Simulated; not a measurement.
# BaCo2As2O8Ni4Zr2, PBE: a self-consistent calculation at fixed positions

Program: an electronic-structure code (development build), plane waves with its own PAW datasets. The cell is a stack of two films. It was generated, and needn't be a real material.

## Input

Lengths are in Å, energies in eV and positions fractional. Keys for the starting density, mixing and convergence are left out.

```yaml
crystal:
  lattice:
    - [4.842955, -0.001276, 0.140332]
    - [-2.422582, 4.309816, -0.158611]
    - [0.352872, -0.256807, 12.316277]
  atoms:
    - { symbol: Ba, position: [0.967874, 0.86094, 0.529575] }
    - { symbol: Co, position: [0.283737, 0.522309, 0.21915] }
    - { symbol: Co, position: [0.948252, 0.842712, 0.201825] }
    - { symbol: As, position: [0.618984, 0.187099, 0.067525] }
    - { symbol: As, position: [0.609695, 0.185598, 0.356712] }
    - { symbol: O, position: [0.268666, 0.520948, 0.577281] }
    - { symbol: O, position: [0.631305, 0.191268, 0.492666] }
    - { symbol: O, position: [0.295183, 0.848536, 0.110175] }
    - { symbol: O, position: [0.938479, 0.195969, 0.115197] }
    - { symbol: O, position: [0.619284, 0.503317, 0.117434] }
    - { symbol: O, position: [0.941226, 0.519788, 0.307771] }
    - { symbol: O, position: [0.279656, 0.167937, 0.313068] }
    - { symbol: O, position: [0.632057, 0.867878, 0.310008] }
    - { symbol: Ni, position: [0.210901, 0.02717, 0.731444] }
    - { symbol: Ni, position: [0.710503, 0.49471, 0.737777] }
    - { symbol: Ni, position: [0.382898, 0.336941, 0.885415] }
    - { symbol: Ni, position: [0.216842, 0.510164, 0.733802] }
    - { symbol: Zr, position: [0.717795, 0.007822, 0.852065] }
    - { symbol: Zr, position: [0.047238, 0.665536, 0.926608] }
kpoints:
  mp_grid: { grid: [4, 4, 2], shift: [0.5, 0.0, 0.5] }
magnetization:
  spin_polarized: false
scf:
  occupations: { method: fermi_dirac }
  lower_state_search: "off"
hamiltonian:
  pseudopotentials: { kind: paw }
  xc: pbe
basis:
  ecutwfc: 420
```

## Result

- Free energy: -62173.8207 eV per cell, -3272.3064 eV per atom (its zero depends on the PAW datasets)
- Energy extrapolated to zero smearing: -62173.5745 eV per cell
- Valence electrons: 218
- k-points at the start of the run: 16
- Spin: not polarised

Electrons near each atom are the smooth valence density's integral over a sphere (radii in Å: Ba 1.40, Co 1.39, As 1.40, O 0.95, Ni 1.38, Zr 1.40). The spheres may overlap, only waves up to 11 Å⁻¹ are summed, and the values aren't ionic charges.

| Atom | Electrons |
|---|---|
| Ba 1 | 7.40 |
| Co 2 | 16.84 |
| Co 3 | 16.96 |
| As 4 | 16.41 |
| As 5 | 16.72 |
| O 6 | 5.47 |
| O 7 | 5.73 |
| O 8 | 5.78 |
| O 9 | 5.79 |
| O 10 | 5.86 |
| O 11 | 5.75 |
| O 12 | 5.79 |
| O 13 | 5.80 |
| Ni 14 | 17.81 |
| Ni 15 | 17.80 |
| Ni 16 | 17.87 |
| Ni 17 | 18.00 |
| Zr 18 | 10.08 |
| Zr 19 | 10.06 |

Long-wave Fourier components of the smooth valence density, as its integral over the cell times exp(-iG·r), in electrons:

| h k l | d, Å | Re | Im |
|---|---|---|---|
| 0 0 1 | 12.293 | 24.0 | 5.21 |
| 0 0 2 | 6.146 | -59.4 | 0.41 |
| 0 1 0 | 4.306 | -16.2 | -17.1 |
| 1 0 0 | 4.220 | -8.11 | -13.1 |
| 1 -1 0 | 4.215 | 1.47 | -21.8 |
| 0 1 -1 | 4.118 | -11.1 | 14.3 |
| 0 0 3 | 4.098 | -11.3 | -15.1 |
| 1 -1 1 | 4.076 | 14.3 | 11.0 |
| 1 0 1 | 4.028 | 16.1 | -2.81 |
| 0 1 1 | 4.013 | 2.53 | -20.5 |
| 1 0 -1 | 3.955 | -23.0 | -0.82 |
| 1 -1 -1 | 3.904 | -6.05 | -15.6 |
| 0 1 -2 | 3.598 | 0.62 | -16.7 |
| 1 -1 2 | 3.596 | -16.9 | -2.48 |

This state isn't known to be the ground state.
